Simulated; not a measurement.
# Pt12Lu4, r2SCAN: a self-consistent calculation at fixed positions

Program: an electronic-structure code (development build), plane waves with its own PAW datasets. The cell is a known structure type with other elements put in, at an estimated volume. It was generated, and needn't be a real material.

## Input

Lengths are in Å, energies in eV and positions fractional. Keys for the starting density, mixing and convergence are left out.

```yaml
crystal:
  lattice:
    - [2.887536, 5.001357, 0.0]
    - [-2.887536, 5.001357, 0.0]
    - [0.0, 0.0, 9.487839]
  atoms:
    - { symbol: Pt, position: [0.5, 0.5, 0.0] }
    - { symbol: Pt, position: [0.5, 0.0, 0.5] }
    - { symbol: Pt, position: [0.0, 0.5, 0.0] }
    - { symbol: Pt, position: [0.5, 0.5, 0.5] }
    - { symbol: Pt, position: [0.5, 0.0, 0.0] }
    - { symbol: Pt, position: [0.0, 0.5, 0.5] }
    - { symbol: Pt, position: [0.833, 0.833, 0.25] }
    - { symbol: Pt, position: [0.167, 0.666, 0.75] }
    - { symbol: Pt, position: [0.334, 0.833, 0.25] }
    - { symbol: Pt, position: [0.167, 0.167, 0.75] }
    - { symbol: Pt, position: [0.833, 0.334, 0.25] }
    - { symbol: Pt, position: [0.666, 0.167, 0.75] }
    - { symbol: Lu, position: [0.3333, 0.3334, 0.25] }
    - { symbol: Lu, position: [0.6666, 0.6667, 0.75] }
    - { symbol: Lu, position: [0.0, 0.0, 0.0] }
    - { symbol: Lu, position: [0.0, 0.0, 0.5] }
kpoints:
  mp_grid: { grid: [4, 4, 2], shift: [0.0, 0.0, 0.5] }
magnetization:
  spin_polarized: false
scf:
  occupations: { method: fermi_dirac }
  lower_state_search: "off"
hamiltonian:
  pseudopotentials: { kind: paw }
  xc: r2scan
basis:
  ecutwfc: 500
```

## Result

- Free energy: -209433.7351 eV per cell, -13089.6084 eV per atom (its zero depends on the PAW datasets)
- Energy extrapolated to zero smearing: -209433.5572 eV per cell
- Valence electrons: 316
- k-points at the start of the run: 7
- Spin: not polarised

Electrons near each atom are the smooth valence density's integral over a sphere (radii in Å: Pt 1.40, Lu 1.40). The spheres may overlap, only waves up to 11 Å⁻¹ are summed, and the values aren't ionic charges.

| Atom | Electrons |
|---|---|
| Pt 1 | 17.03 |
| Pt 2 | 17.03 |
| Pt 3 | 17.03 |
| Pt 4 | 17.03 |
| Pt 5 | 17.03 |
| Pt 6 | 17.03 |
| Pt 7 | 17.03 |
| Pt 8 | 17.03 |
| Pt 9 | 17.03 |
| Pt 10 | 17.03 |
| Pt 11 | 17.03 |
| Pt 12 | 17.03 |
| Lu 13 | 23.07 |
| Lu 14 | 23.07 |
| Lu 15 | 23.07 |
| Lu 16 | 23.07 |

Long-wave Fourier components of the smooth valence density, as the integral over the cell of the density times exp(-iG·r), in electrons:

| h k l | d, Å | Re | Im |
|---|---|---|---|
| 0 1 0 | 5.001 | 6.33 | 0.01 |
| 1 0 0 | 5.001 | 6.33 | -0.01 |
| 1 1 0 | 5.001 | 6.34 | 0.00 |
| 0 1 1 | 4.424 | -11.0 | 0.01 |
| 0 1 -1 | 4.424 | 11.0 | -0.01 |
| 1 0 1 | 4.424 | -11.0 | -0.01 |
| 1 0 -1 | 4.424 | 11.0 | 0.01 |
| 1 1 1 | 4.424 | 11.0 | 0.00 |
| 1 1 -1 | 4.424 | -11.0 | 0.00 |
| 0 1 2 | 3.442 | 19.1 | -0.01 |
| 0 1 -2 | 3.442 | 19.1 | -0.01 |
| 1 0 2 | 3.442 | 19.1 | 0.01 |
| 1 0 -2 | 3.442 | 19.1 | 0.01 |
| 1 1 2 | 3.442 | 19.1 | 0.00 |

This state isn't known to be the ground state.
